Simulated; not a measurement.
# Ga8Ca4Al8, PBE: a self-consistent calculation at fixed positions

Program: an electronic-structure code (development build), plane waves with its own PAW datasets. The cell is a slab in vacuum. It was generated, and needn't be a real material.

## Input

Lengths are in Å, energies in eV and positions fractional. Keys for the starting density, mixing and convergence are left out.

```yaml
crystal:
  lattice:
    - [4.23993, 0.0, 0.0]
    - [0.020877, -4.374251, 0.0]
    - [0.0, 0.0, 30.956059]
  atoms:
    - { symbol: Ga, position: [0.715187, 0.584972, 0.107726] }
    - { symbol: Ga, position: [0.218749, 0.137821, 0.293611] }
    - { symbol: Ga, position: [0.741064, 0.602783, 0.469433] }
    - { symbol: Ga, position: [0.306592, 0.089629, 0.657492] }
    - { symbol: Ga, position: [0.748574, 0.617447, 0.017034] }
    - { symbol: Ga, position: [0.199896, 0.149657, 0.206205] }
    - { symbol: Ga, position: [0.815221, 0.61371, 0.384526] }
    - { symbol: Ga, position: [0.326295, 0.123853, 0.581234] }
    - { symbol: Ca, position: [0.174713, 0.217835, 0.069188] }
    - { symbol: Ca, position: [0.719006, 0.564863, 0.235607] }
    - { symbol: Ca, position: [0.374466, 0.115481, 0.423782] }
    - { symbol: Ca, position: [0.843514, 0.648629, 0.610989] }
    - { symbol: Al, position: [0.701941, 0.160381, 0.157378] }
    - { symbol: Al, position: [0.277561, 0.678888, 0.343931] }
    - { symbol: Al, position: [0.739791, 0.124553, 0.520236] }
    - { symbol: Al, position: [0.299963, 0.634634, 0.701904] }
    - { symbol: Al, position: [0.192438, 0.652143, 0.157697] }
    - { symbol: Al, position: [0.785317, 0.096266, 0.339933] }
    - { symbol: Al, position: [0.239996, 0.617831, 0.515988] }
    - { symbol: Al, position: [0.8218, 0.111642, 0.700578] }
kpoints:
  mp_grid: { grid: [4, 4, 1], shift: [0.5, 0.5, 0.0] }
magnetization:
  spin_polarized: false
scf:
  occupations: { method: fermi_dirac }
  lower_state_search: "off"
hamiltonian:
  pseudopotentials: { kind: paw }
  xc: pbe
basis:
  ecutwfc: 420
```

## Result

- Free energy: -41832.9969 eV per cell, -2091.6498 eV per atom (its zero depends on the PAW datasets)
- Energy extrapolated to zero smearing: -41832.8281 eV per cell
- Valence electrons: 168
- k-points at the start of the run: 8
- Spin: not polarised

Electrons near each atom are the smooth valence density's integral over a sphere (radii in Å: Ga 1.40, Ca 1.40, Al 1.40). The spheres may overlap, only waves up to 11 Å⁻¹ are summed, and the values aren't ionic charges.

| Atom | Electrons |
|---|---|
| Ga 1 | 12.23 |
| Ga 2 | 12.16 |
| Ga 3 | 12.19 |
| Ga 4 | 12.37 |
| Ga 5 | 11.65 |
| Ga 6 | 12.22 |
| Ga 7 | 12.31 |
| Ga 8 | 12.10 |
| Ca 9 | 8.42 |
| Ca 10 | 8.44 |
| Ca 11 | 8.48 |
| Ca 12 | 8.43 |
| Al 13 | 2.15 |
| Al 14 | 2.20 |
| Al 15 | 1.97 |
| Al 16 | 1.89 |
| Al 17 | 2.11 |
| Al 18 | 2.20 |
| Al 19 | 1.97 |
| Al 20 | 1.92 |

Long-wave Fourier components of the smooth valence density, as its integral over the cell times exp(-iG·r), in electrons:

| h k l | d, Å | Re | Im |
|---|---|---|---|
| 0 0 1 | 30.956 | -32.0 | -44.2 |
| 0 0 2 | 15.478 | 8.76 | -35.6 |
| 0 0 3 | 10.319 | 17.3 | -4.90 |
| 0 0 4 | 7.739 | -11.0 | 1.17 |
| 0 0 5 | 6.191 | 14.7 | -29.3 |
| 0 0 6 | 5.159 | -11.0 | 0.40 |
| 0 0 7 | 4.422 | -2.34 | -2.79 |
| 0 1 0 | 4.374 | -7.35 | -6.69 |
| 0 1 1 | 4.331 | -17.1 | 15.5 |
| 0 1 -1 | 4.331 | -10.0 | -9.98 |
| 1 0 0 | 4.240 | -0.91 | 2.87 |
| 0 1 2 | 4.209 | -30.2 | 12.4 |
| 0 1 -2 | 4.209 | -9.92 | 24.3 |
| 1 0 1 | 4.201 | 13.9 | 2.61 |

This state isn't known to be the ground state.
